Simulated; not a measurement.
# Ce2Sb2, BLYP +U: a self-consistent calculation at fixed positions

Program: an electronic-structure code (development build), plane waves with its own PAW datasets. The cell is disordered. It was generated, and needn't be a real material.

## Input

Lengths are in Å, energies in eV and positions fractional. Keys for the starting density, mixing and convergence are left out.

```yaml
crystal:
  lattice:
    - [4.902738, 0.691579, 1.571396]
    - [-1.199865, 6.585248, -0.107125]
    - [0.368916, -0.521219, 4.631688]
  atoms:
    - { symbol: Ce, position: [0.175003, 0.727982, 0.881679] }
    - { symbol: Ce, position: [0.552976, 0.054247, 0.296701] }
    - { symbol: Sb, position: [0.719357, 0.39523, 0.786479] }
    - { symbol: Sb, position: [0.153809, 0.254169, 0.997633] }
kpoints:
  mp_grid: { grid: [4, 3, 4], shift: [0.0, 0.0, 0.0] }
magnetization:
  spin_polarized: false
scf:
  occupations: { method: fermi_dirac }
hamiltonian:
  pseudopotentials: { kind: paw }
  xc: blyp
  hubbard:
    projectors: all-electron-ortho-atomic
    sites: [{ species: Ce, l: f, u_eff: 7.08 }]
basis:
  ecutwfc: 420
```

## Result

- Free energy: -26187.6523 eV per cell, -6546.9131 eV per atom (its zero depends on the PAW datasets)
- Energy extrapolated to zero smearing: -26187.4883 eV per cell
- Valence electrons: 54
- k-points at the start of the run: 26
- Spin: not polarised

Electrons near each atom are the smooth valence density's integral over a sphere (radii in Å: Ce 1.40, Sb 1.40). The spheres may overlap, only waves up to 11 Å⁻¹ are summed, and the values aren't ionic charges.

| Atom | Electrons |
|---|---|
| Ce 1 | 9.33 |
| Ce 2 | 9.35 |
| Sb 3 | 13.15 |
| Sb 4 | 13.23 |

Eigenvalues of the Hubbard occupation matrices (for one spin):

- Ce 1 4f: 0.00 0.00 0.00 0.00 0.00 0.00 0.62
- Ce 2 4f: 0.00 0.00 0.00 0.00 0.00 0.00 0.56

Long-wave Fourier components of the smooth valence density, as its integral over the cell times exp(-iG·r), in electrons:

| h k l | d, Å | Re | Im |
|---|---|---|---|
| 0 1 0 | 6.629 | -3.13 | -15.1 |
| 1 0 0 | 4.848 | 0.64 | -2.59 |
| 0 0 1 | 4.324 | 17.2 | 9.23 |
| 1 0 1 | 4.018 | 5.64 | -5.43 |
| 1 1 0 | 3.927 | -0.63 | -5.17 |
| 1 -1 0 | 3.899 | -8.84 | -5.53 |
| 0 1 -1 | 3.865 | -4.74 | 7.82 |
| 1 -1 1 | 3.630 | 14.9 | 0.15 |
| 0 1 1 | 3.419 | -3.70 | -19.7 |
| 0 2 0 | 3.314 | -8.11 | 4.86 |
| 1 1 1 | 3.270 | 5.24 | 8.22 |
| 0 2 -1 | 2.818 | -2.14 | 5.99 |
| 1 0 -1 | 2.772 | 10.9 | -11.4 |
| 1 2 0 | 2.746 | -17.1 | 13.7 |

This state isn't known to be the ground state.
